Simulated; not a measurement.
# O3TiLa, PBE +U: a self-consistent calculation at fixed positions

Program: an electronic-structure code (development build), plane waves with its own PAW datasets. The cell is strained, with displaced atoms. It was generated, and needn't be a real material.

## Input

Lengths are in Å, energies in eV and positions fractional. Keys for the starting density, mixing and convergence are left out.

```yaml
crystal:
  lattice:
    - [3.872466, 0.000155, 0.000198]
    - [0.000155, 3.872027, -1.1e-05]
    - [0.000198, -1.1e-05, 3.872359]
  atoms:
    - { symbol: O, position: [0.513645, 0.453841, 0.058373] }
    - { symbol: O, position: [0.00302, 0.54605, 0.510499] }
    - { symbol: O, position: [0.478784, 0.018827, 0.534893] }
    - { symbol: Ti, position: [0.458568, 0.483135, 0.5295] }
    - { symbol: La, position: [0.007156, 0.027032, 0.012982] }
kpoints:
  mp_grid: { grid: [5, 5, 5], shift: [0.5, 0.5, 0.5] }
magnetization:
  spin_polarized: true
scf:
  occupations: { method: fermi_dirac, width: 0.0533 }
hamiltonian:
  pseudopotentials: { kind: paw }
  xc: pbe
  hubbard:
    projectors: all-electron-ortho-atomic
    sites: [{ species: Ti, l: d, u_eff: 3.44 }]
basis:
  ecutwfc: 420
```

## Result

- Free energy: -10456.4690 eV per cell, -2091.2938 eV per atom (its zero depends on the PAW datasets)
- Energy extrapolated to zero smearing: -10456.4646 eV per cell
- Valence electrons: 41
- k-points at the start of the run: 63
- Spin: collinear
- Total spin moment of the cell: about 0.9 μB

Electrons near each atom are the smooth valence density's integral over a sphere (radii in Å: O 0.95, Ti 1.40, La 1.40). The spheres may overlap, only waves up to 11 Å⁻¹ are summed, and the values aren't ionic charges. The spin moments are the program's own, from other spheres that don't overlap.

| Atom | Electrons | Spin moment, μB |
|---|---|---|
| O 1 | 5.81 | 0.00 |
| O 2 | 5.81 | -0.01 |
| O 3 | 5.82 | -0.01 |
| Ti 4 | 12.70 | 0.47 |
| La 5 | 8.22 | 0.09 |

Eigenvalues of the Hubbard occupation matrices (spin up; spin down):

- Ti 4 3d: 0.14 0.15 0.25 0.26 0.80; 0.10 0.13 0.13 0.24 0.25

Long-wave Fourier components of the smooth valence density, as the integral over the cell of the density times exp(-iG·r), in electrons:

| h k l | d, Å | Re | Im |
|---|---|---|---|
| 1 0 0 | 3.873 | -7.66 | -2.84 |
| 0 0 1 | 3.872 | -8.03 | 0.73 |
| 0 1 0 | 3.872 | -7.63 | -2.52 |
| 1 0 1 | 2.738 | 6.32 | 1.96 |
| 1 1 0 | 2.738 | 5.42 | 3.80 |
| 1 0 -1 | 2.738 | 5.13 | 3.14 |
| 0 1 -1 | 2.738 | 6.38 | -2.37 |
| 0 1 1 | 2.738 | 5.76 | -1.13 |
| 1 -1 0 | 2.738 | 5.89 | -2.31 |
| 1 1 1 | 2.236 | 6.79 | -4.23 |
| 1 -1 1 | 2.236 | 6.10 | -1.30 |
| 1 1 -1 | 2.236 | 7.23 | -1.30 |
| 1 -1 -1 | 2.236 | 6.80 | 1.29 |
| 2 0 0 | 1.936 | 13.9 | 2.35 |

This state isn't known to be the ground state.
